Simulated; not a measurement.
# Zr2Br2C, r2SCAN: a self-consistent calculation at fixed positions

Program: an electronic-structure code (development build), plane waves with its own PAW datasets. The cell is a crystal's, with a point defect. It was generated, and needn't be a real material.

## Input

Lengths are in Å, energies in eV and positions fractional. Keys for the starting density, mixing and convergence are left out.

```yaml
crystal:
  lattice:
    - [3.640264, -0.020057, 0.003409]
    - [-1.837502, 3.128441, 0.018505]
    - [-1.816817, 1.111829, 9.540115]
  atoms:
    - { symbol: Zr, position: [0.207387, 0.795045, 0.63104] }
    - { symbol: Zr, position: [0.766125, 0.19053, 0.363779] }
    - { symbol: Br, position: [0.393019, 0.616326, 0.177249] }
    - { symbol: Br, position: [0.634956, 0.380855, 0.828932] }
    - { symbol: C, position: [0.159456, 0.846921, 0.962071] }
kpoints:
  mp_grid: { grid: [6, 6, 2], shift: [0.5, 0.5, 0.5] }
magnetization:
  spin_polarized: false
scf:
  occupations: { method: fermi_dirac }
hamiltonian:
  pseudopotentials: { kind: paw }
  xc: r2scan
basis:
  ecutwfc: 500
```

## Result

- Free energy: -14223.3746 eV per cell, -2844.6749 eV per atom (its zero depends on the PAW datasets)
- Energy extrapolated to zero smearing: -14223.3221 eV per cell
- Valence electrons: 42
- k-points at the start of the run: 36
- Spin: not polarised

Electrons near each atom are the smooth valence density's integral over a sphere (radii in Å: Zr 1.40, Br 1.40, C 1.06). The spheres may overlap, only waves up to 11 Å⁻¹ are summed, and the values aren't ionic charges.

| Atom | Electrons |
|---|---|
| Zr 1 | 9.84 |
| Zr 2 | 9.86 |
| Br 3 | 6.24 |
| Br 4 | 6.28 |
| C 5 | 3.29 |

Long-wave Fourier components of the smooth valence density, as the integral over the cell of the density times exp(-iG·r), in electrons:

| h k l | d, Å | Re | Im |
|---|---|---|---|
| 0 0 1 | 9.534 | -5.23 | 0.53 |
| 0 0 2 | 4.767 | -4.35 | 1.64 |
| 0 0 3 | 3.178 | 5.75 | 2.47 |
| 1 -1 -1 | 3.142 | -3.71 | -1.29 |
| 1 0 0 | 3.113 | -0.76 | -1.46 |
| 0 1 0 | 3.095 | 0.92 | 2.11 |
| 1 -1 0 | 3.082 | -10.8 | -2.37 |
| 0 1 1 | 3.055 | -8.54 | 1.49 |
| 1 0 -1 | 3.051 | -7.72 | -3.03 |
| 1 -1 -2 | 2.895 | 0.53 | -0.99 |
| 1 0 1 | 2.875 | 3.38 | -0.30 |
| 0 1 -1 | 2.845 | 2.16 | 1.44 |
| 1 -1 1 | 2.760 | 14.0 | -1.85 |
| 0 1 2 | 2.753 | 14.3 | 2.57 |

This state isn't known to be the ground state.
